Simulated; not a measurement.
# Pd2TmIn, PBEsol: a self-consistent calculation at fixed positions

Program: an electronic-structure code (development build), plane waves with its own PAW datasets. The cell is a known structure type with other elements put in, at an estimated volume. It was generated, and needn't be a real material.

## Input

Lengths are in Å, energies in eV and positions fractional. Keys for the starting density, mixing and convergence are left out.

```yaml
crystal:
  lattice:
    - [0.0, 3.312282, 3.312282]
    - [3.312282, 0.0, 3.312282]
    - [3.312282, 3.312282, 0.0]
  atoms:
    - { symbol: Pd, position: [0.25, 0.25, 0.25] }
    - { symbol: Pd, position: [0.75, 0.75, 0.75] }
    - { symbol: Tm, position: [0.5, 0.5, 0.5] }
    - { symbol: In, position: [0.0, 0.0, 0.0] }
kpoints:
  mp_grid: { grid: [5, 5, 5], shift: [0.0, 0.0, 0.0] }
magnetization:
  spin_polarized: false
scf:
  occupations: { method: fermi_dirac }
  lower_state_search: "off"
hamiltonian:
  pseudopotentials: { kind: paw }
  xc: pbesol
basis:
  ecutwfc: 420
```

## Result

- Free energy: -32137.0278 eV per cell, -8034.2570 eV per atom (its zero depends on the PAW datasets)
- Energy extrapolated to zero smearing: -32136.8077 eV per cell
- Valence electrons: 72
- k-points at the start of the run: 10
- Spin: not polarised

Electrons near each atom are the smooth valence density's integral over a sphere (radii in Å: Pd 1.40, Tm 1.40, In 1.40). The spheres may overlap, only waves up to 11 Å⁻¹ are summed, and the values aren't ionic charges.

| Atom | Electrons |
|---|---|
| Pd 1 | 17.31 |
| Pd 2 | 17.31 |
| Tm 3 | 21.06 |
| In 4 | 11.57 |

Long-wave Fourier components of the smooth valence density, as its integral over the cell times exp(-iG·r), in electrons:

| h k l | d, Å | Re | Im |
|---|---|---|---|
| 0 0 1 | 3.825 | -8.74 | 0.00 |
| 0 1 0 | 3.825 | -8.74 | 0.00 |
| 1 0 0 | 3.825 | -8.74 | 0.00 |
| 1 1 1 | 3.825 | -8.74 | 0.00 |
| 0 1 1 | 3.312 | -0.25 | 0.00 |
| 1 0 1 | 3.312 | -0.25 | 0.00 |
| 1 1 0 | 3.312 | -0.25 | 0.00 |
| 0 1 -1 | 2.342 | 37.4 | 0.00 |
| 1 0 -1 | 2.342 | 37.4 | 0.00 |
| 1 1 2 | 2.342 | 37.4 | 0.00 |
| 1 2 1 | 2.342 | 37.4 | 0.00 |
| 1 -1 0 | 2.342 | 37.4 | 0.00 |
| 2 1 1 | 2.342 | 37.4 | 0.00 |
| 0 1 2 | 1.997 | -6.88 | 0.00 |

This state isn't known to be the ground state.
